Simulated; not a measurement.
# Zr2Te2Ge2, LDA with spin-orbit coupling: a self-consistent calculation at fixed positions

Program: an electronic-structure code (development build), plane waves with its own PAW datasets. The cell is strained, with displaced atoms. It was generated, and needn't be a real material.

## Input

Lengths are in Å, energies in eV and positions fractional. Keys for the starting density, mixing and convergence are left out.

```yaml
crystal:
  lattice:
    - [3.84857, -0.029337, -0.066328]
    - [-0.029337, 3.889825, -0.010008]
    - [-0.148936, -0.022473, 8.205728]
  atoms:
    - { symbol: Zr, position: [0.981879, 0.469518, 0.239816] }
    - { symbol: Zr, position: [0.50161, 0.004496, 0.772578] }
    - { symbol: Te, position: [0.991038, 0.52281, 0.629238] }
    - { symbol: Te, position: [0.484418, 0.998218, 0.383605] }
    - { symbol: Ge, position: [0.992376, 0.994579, 0.985896] }
    - { symbol: Ge, position: [0.483492, 0.481198, 0.003707] }
kpoints:
  mp_grid: { grid: [5, 5, 3], shift: [0.0, 0.0, 0.0] }
magnetization:
  noncollinear: true
  spin_orbit: true
scf:
  occupations: { method: fermi_dirac, width: 0.0695 }
hamiltonian:
  pseudopotentials: { kind: paw_fr }
  xc: lda
basis:
  ecutwfc: 420
```

## Result

- Free energy: -30252.4217 eV per cell, -5042.0703 eV per atom (its zero depends on the PAW datasets)
- Energy extrapolated to zero smearing: -30252.4058 eV per cell
- Valence electrons: 84
- k-points at the start of the run: 38
- Spin: spinor wavefunctions, with every site's spin moment under 0.01 μB

Electrons near each atom are the smooth valence density's integral over a sphere (radii in Å: Zr 1.40, Te 1.40, Ge 1.40). The spheres may overlap, only waves up to 11 Å⁻¹ are summed, and the values aren't ionic charges.

| Atom | Electrons |
|---|---|
| Zr 1 | 10.12 |
| Zr 2 | 10.29 |
| Te 3 | 14.26 |
| Te 4 | 14.29 |
| Ge 5 | 13.26 |
| Ge 6 | 13.24 |

Long-wave Fourier components of the smooth valence density, as its integral over the cell times exp(-iG·r), in electrons:

| h k l | d, Å | Re | Im |
|---|---|---|---|
| 0 0 1 | 8.202 | 7.48 | 1.63 |
| 0 0 2 | 4.101 | 7.45 | 2.62 |
| 0 1 0 | 3.889 | 0.35 | -0.86 |
| 1 0 0 | 3.846 | 0.00 | -0.14 |
| 1 0 -1 | 3.531 | 0.50 | -2.26 |
| 0 1 -1 | 3.522 | 2.16 | -2.35 |
| 0 1 1 | 3.507 | -2.31 | -1.96 |
| 1 0 1 | 3.436 | -0.46 | 2.03 |
| 1 0 -2 | 2.856 | -2.99 | 16.8 |
| 0 1 -2 | 2.830 | 0.42 | -21.7 |
| 0 1 2 | 2.814 | 2.40 | 22.3 |
| 1 0 2 | 2.757 | -0.34 | -18.7 |
| 1 -1 0 | 2.756 | -9.35 | -2.15 |
| 0 0 3 | 2.734 | 26.2 | 0.72 |

This state isn't known to be the ground state.
